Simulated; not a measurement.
# Mn4Ge2O8, LDA: a self-consistent calculation at fixed positions

Program: an electronic-structure code (development build), plane waves with its own PAW datasets. The cell is strained, with displaced atoms. It was generated, and needn't be a real material.

## Input

Lengths are in Å, energies in eV and positions fractional. Keys for the starting density, mixing and convergence are left out.

```yaml
crystal:
  lattice:
    - [5.109185, -0.018555, 0.053362]
    - [-0.032701, 9.083314, -0.070534]
    - [0.029957, -0.022467, 2.932386]
  atoms:
    - { symbol: Mn, position: [0.084941, 0.322531, 0.454086] }
    - { symbol: Mn, position: [0.924615, 0.677141, 0.470798] }
    - { symbol: Mn, position: [0.573042, 0.179114, 0.457866] }
    - { symbol: Mn, position: [0.409462, 0.82617, 0.471406] }
    - { symbol: Ge, position: [0.999835, 0.016801, 0.983299] }
    - { symbol: Ge, position: [0.507551, 0.510909, 0.998206] }
    - { symbol: O, position: [0.231301, 0.049292, 0.479409] }
    - { symbol: O, position: [0.791298, 0.939055, 0.482195] }
    - { symbol: O, position: [0.734698, 0.452272, 0.53214] }
    - { symbol: O, position: [0.271697, 0.550322, 0.45823] }
    - { symbol: O, position: [0.373543, 0.303211, 0.020857] }
    - { symbol: O, position: [0.611753, 0.67136, 0.044136] }
    - { symbol: O, position: [0.877534, 0.193373, 0.028729] }
    - { symbol: O, position: [0.156359, 0.816411, 0.963577] }
kpoints:
  mp_grid: { grid: [4, 2, 6], shift: [0.0, 0.0, 0.0] }
magnetization:
  spin_polarized: false
scf:
  occupations: { method: fermi_dirac }
  lower_state_search: "off"
hamiltonian:
  pseudopotentials: { kind: paw }
  xc: lda
basis:
  ecutwfc: 420
```

## Result

- Free energy: -28228.7947 eV per cell, -2016.3425 eV per atom (its zero depends on the PAW datasets)
- Energy extrapolated to zero smearing: -28228.4407 eV per cell
- Valence electrons: 136
- k-points at the start of the run: 28
- Spin: not polarised

Electrons near each atom are the smooth valence density's integral over a sphere (radii in Å: Mn 1.40, Ge 1.40, O 0.95). The spheres may overlap, only waves up to 11 Å⁻¹ are summed, and the values aren't ionic charges.

| Atom | Electrons |
|---|---|
| Mn 1 | 14.72 |
| Mn 2 | 14.42 |
| Mn 3 | 14.64 |
| Mn 4 | 14.78 |
| Ge 5 | 14.68 |
| Ge 6 | 15.41 |
| O 7 | 5.71 |
| O 8 | 5.67 |
| O 9 | 5.70 |
| O 10 | 5.71 |
| O 11 | 5.68 |
| O 12 | 5.95 |
| O 13 | 5.79 |
| O 14 | 5.68 |

Long-wave Fourier components of the smooth valence density, as its integral over the cell times exp(-iG·r), in electrons:

| h k l | d, Å | Re | Im |
|---|---|---|---|
| 0 1 0 | 9.082 | -0.36 | -0.72 |
| 1 0 0 | 5.108 | -0.11 | -2.56 |
| 0 2 0 | 4.541 | -5.63 | -3.70 |
| 1 -1 0 | 4.466 | 11.3 | -0.59 |
| 1 1 0 | 4.439 | 12.6 | -3.70 |
| 1 -2 0 | 3.406 | -15.3 | 1.49 |
| 1 2 0 | 3.382 | 15.9 | 2.35 |
| 0 3 0 | 3.027 | -1.08 | 3.47 |
| 0 0 1 | 2.932 | -21.1 | -11.1 |
| 0 1 -1 | 2.803 | 1.63 | -2.45 |
| 0 1 1 | 2.777 | -2.55 | -0.28 |
| 1 -3 0 | 2.612 | 41.5 | 5.62 |
| 1 3 0 | 2.596 | 39.5 | -5.46 |
| 1 0 1 | 2.566 | -2.14 | 2.69 |

This state isn't known to be the ground state.
